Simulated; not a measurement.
# SbH, PBE: a self-consistent calculation at fixed positions

Program: an electronic-structure code (development build), plane waves with its own PAW datasets. The system is an isolated atom, molecule or cluster in a periodic box.

## Input

Lengths are in Å, energies in eV and positions fractional. Keys for the starting density, mixing and convergence are left out.

```yaml
crystal:
  lattice:
    - [9.717689, 0.0, 0.0]
    - [0.0, 9.717689, 0.0]
    - [0.0, 0.0, 9.717689]
  atoms:
    - { symbol: Sb, position: [0.5, 0.5, 0.414998218], spin: 2.0 }
    - { symbol: H, position: [0.5, 0.5, 0.585001782], spin: 0.0 }
kpoints:
  mp_grid: { grid: [1, 1, 1], shift: [0.0, 0.0, 0.0] }
magnetization:
  spin_polarized: true
scf:
  occupations: { method: fermi_dirac }
hamiltonian:
  pseudopotentials: { kind: paw }
  xc: pbe
basis:
  ecutwfc: 420
```

## Result

- Free energy: -6497.9983 eV per cell, -3248.9992 eV per atom (its zero depends on the PAW datasets)
- Energy extrapolated to zero smearing: -6497.9978 eV per cell
- Valence electrons: 16
- k-points at the start of the run: 1
- Spin: collinear
- Total spin moment of the cell: about 2.0 μB

Electrons near each atom are the smooth valence density's integral over a sphere (radii in Å: Sb 1.40, H 0.66). The spheres may overlap, only waves up to 11 Å⁻¹ are summed, and the values aren't ionic charges. The spin moments are the program's own, from other spheres that don't overlap.

| Atom | Electrons | Spin moment, μB |
|---|---|---|
| Sb 1 | 13.03 | 0.09 |
| H 2 | 0.69 | -0.01 |

Long-wave Fourier components of the smooth valence density, as its integral over the cell times exp(-iG·r), in electrons:

| h k l | d, Å | Re | Im |
|---|---|---|---|
| 0 0 1 | 9.718 | -12.9 | -6.67 |
| 0 1 0 | 9.718 | -15.0 | 0.00 |
| 1 0 0 | 9.718 | -15.0 | 0.00 |
| 0 1 1 | 6.871 | 12.2 | 6.27 |
| 0 1 -1 | 6.871 | 12.2 | -6.27 |
| 1 0 1 | 6.871 | 12.2 | 6.27 |
| 1 0 -1 | 6.871 | 12.2 | -6.27 |
| 1 1 0 | 6.871 | 14.2 | 0.00 |
| 1 -1 0 | 6.871 | 14.2 | 0.00 |
| 1 1 1 | 5.611 | -11.5 | -5.91 |
| 1 1 -1 | 5.611 | -11.5 | 5.91 |
| 1 -1 1 | 5.611 | -11.5 | -5.91 |
| 1 -1 -1 | 5.611 | -11.5 | 5.91 |
| 0 0 2 | 4.859 | 6.06 | 9.64 |

This state isn't known to be the ground state.
